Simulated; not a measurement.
# Te2Li2Be2, r2SCAN: a self-consistent calculation at fixed positions

Program: an electronic-structure code (development build), plane waves with its own PAW datasets. The cell is a known structure type with other elements put in, at an estimated volume. It was generated, and needn't be a real material.

## Input

Lengths are in Å, energies in eV and positions fractional. Keys for the starting density, mixing and convergence are left out.

```yaml
crystal:
  lattice:
    - [4.096201, 0.0, 0.0]
    - [0.0, 4.096201, 0.0]
    - [0.0, 0.0, 6.794951]
  atoms:
    - { symbol: Te, position: [0.0, 0.5, 0.7783] }
    - { symbol: Te, position: [0.5, 0.0, 0.2217] }
    - { symbol: Li, position: [0.0, 0.5, 0.353] }
    - { symbol: Li, position: [0.5, 0.0, 0.647] }
    - { symbol: Be, position: [0.0, 0.0, 0.0] }
    - { symbol: Be, position: [0.5, 0.5, 0.0] }
kpoints:
  mp_grid: { grid: [5, 5, 3], shift: [0.5, 0.5, 0.0] }
magnetization:
  spin_polarized: false
scf:
  occupations: { method: fermi_dirac }
  lower_state_search: "off"
hamiltonian:
  pseudopotentials: { kind: paw }
  xc: r2scan
basis:
  ecutwfc: 500
```

## Result

- Free energy: -14586.5915 eV per cell, -2431.0986 eV per atom (its zero depends on the PAW datasets)
- Energy extrapolated to zero smearing: -14586.5379 eV per cell
- Valence electrons: 42
- k-points at the start of the run: 12
- Spin: not polarised

Electrons near each atom are the smooth valence density's integral over a sphere (radii in Å: Te 1.40, Li 1.40, Be 1.31). The spheres may overlap, only waves up to 11 Å⁻¹ are summed, and the values aren't ionic charges.

| Atom | Electrons |
|---|---|
| Te 1 | 14.23 |
| Te 2 | 14.23 |
| Li 3 | 2.52 |
| Li 4 | 2.52 |
| Be 5 | 1.73 |
| Be 6 | 1.73 |

Long-wave Fourier components of the smooth valence density, as its integral over the cell times exp(-iG·r), in electrons:

| h k l | d, Å | Re | Im |
|---|---|---|---|
| 0 0 1 | 6.795 | 4.99 | 0.00 |
| 0 1 1 | 3.508 | 0.00 | -17.8 |
| 0 1 -1 | 3.508 | 0.00 | 17.8 |
| 1 0 1 | 3.508 | 0.00 | 17.8 |
| 1 0 -1 | 3.508 | 0.00 | -17.8 |
| 0 0 2 | 3.397 | -19.1 | 0.00 |
| 1 1 0 | 2.897 | -20.9 | 0.00 |
| 1 -1 0 | 2.897 | -20.9 | 0.00 |
| 1 1 1 | 2.664 | -0.30 | 0.00 |
| 1 1 -1 | 2.664 | -0.30 | 0.00 |
| 1 -1 1 | 2.664 | -0.30 | 0.00 |
| 1 -1 -1 | 2.664 | -0.30 | 0.00 |
| 0 1 2 | 2.615 | 0.00 | -8.90 |
| 0 1 -2 | 2.615 | 0.00 | 8.90 |

This state isn't known to be the ground state.
